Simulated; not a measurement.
# Bi2Cd2I2Se4, PBEsol: a self-consistent calculation at fixed positions

Program: an electronic-structure code (development build), plane waves with its own PAW datasets. The cell matches entry 4001496 of the Crystallography Open Database, at 1.028 times its volume per atom.

## Input

Lengths are in Å, energies in eV and positions fractional. Keys for the starting density, mixing and convergence are left out.

```yaml
crystal:
  lattice:
    - [0.0, 4.23099, 0.0]
    - [6.893021, -2.115495, 0.0]
    - [0.158006, 0.0, -10.286594]
  atoms:
    - { symbol: Bi, position: [0.28679, 0.57358, 0.31286] }
    - { symbol: Bi, position: [0.71321, 0.42642, 0.68714] }
    - { symbol: Cd, position: [0.0, 0.0, 0.5] }
    - { symbol: Cd, position: [0.0, 0.0, 0.0] }
    - { symbol: I, position: [0.36088, 0.72176, 0.9234] }
    - { symbol: I, position: [0.63912, 0.27824, 0.0766] }
    - { symbol: Se, position: [0.92128, 0.84256, 0.25835] }
    - { symbol: Se, position: [0.07872, 0.15744, 0.74165] }
    - { symbol: Se, position: [0.35803, 0.71606, 0.55798] }
    - { symbol: Se, position: [0.64197, 0.28394, 0.44202] }
kpoints:
  mp_grid: { grid: [5, 3, 2], shift: [0.5, 0.5, 0.5] }
magnetization:
  spin_polarized: false
scf:
  occupations: { method: cold, width: 0.049 }
  lower_state_search: "off"
hamiltonian:
  pseudopotentials: { kind: paw }
  xc: pbesol
basis:
  ecutwfc: 420
```

## Result

- Free energy: -77418.0583 eV per cell, -7741.8058 eV per atom (its zero depends on the PAW datasets)
- Energy extrapolated to zero smearing: -77418.0583 eV per cell
- Valence electrons: 168
- k-points at the start of the run: 15
- Spin: not polarised

Electrons near each atom are the smooth valence density's integral over a sphere (radii in Å: Bi 1.40, Cd 1.40, I 1.40, Se 1.40). The spheres may overlap, only waves up to 11 Å⁻¹ are summed, and the values aren't ionic charges.

| Atom | Electrons |
|---|---|
| Bi 1 | 12.65 |
| Bi 2 | 12.65 |
| Cd 3 | 18.62 |
| Cd 4 | 18.59 |
| I 5 | 15.07 |
| I 6 | 15.07 |
| Se 7 | 14.95 |
| Se 8 | 14.95 |
| Se 9 | 14.94 |
| Se 10 | 14.94 |

Long-wave Fourier components of the smooth valence density, as its integral over the cell times exp(-iG·r), in electrons:

| h k l | d, Å | Re | Im |
|---|---|---|---|
| 0 0 1 | 10.287 | -12.5 | 0.00 |
| 0 1 0 | 6.892 | 18.0 | 0.00 |
| 0 1 1 | 5.767 | 19.2 | 0.00 |
| 0 1 -1 | 5.686 | -1.97 | 0.00 |
| 0 0 2 | 5.143 | 27.1 | 0.00 |
| 0 1 2 | 4.153 | 11.5 | 0.00 |
| 0 1 -2 | 4.092 | 36.2 | 0.00 |
| 1 0 0 | 4.045 | 17.2 | 0.00 |
| 1 -1 0 | 4.045 | 17.2 | 0.00 |
| 1 0 1 | 3.770 | 11.2 | 0.00 |
| 1 -1 -1 | 3.770 | 11.2 | 0.00 |
| 1 0 -1 | 3.758 | -8.48 | 0.00 |
| 1 -1 1 | 3.758 | -8.48 | 0.00 |
| 0 2 0 | 3.446 | -12.2 | 0.00 |

This state isn't known to be the ground state.
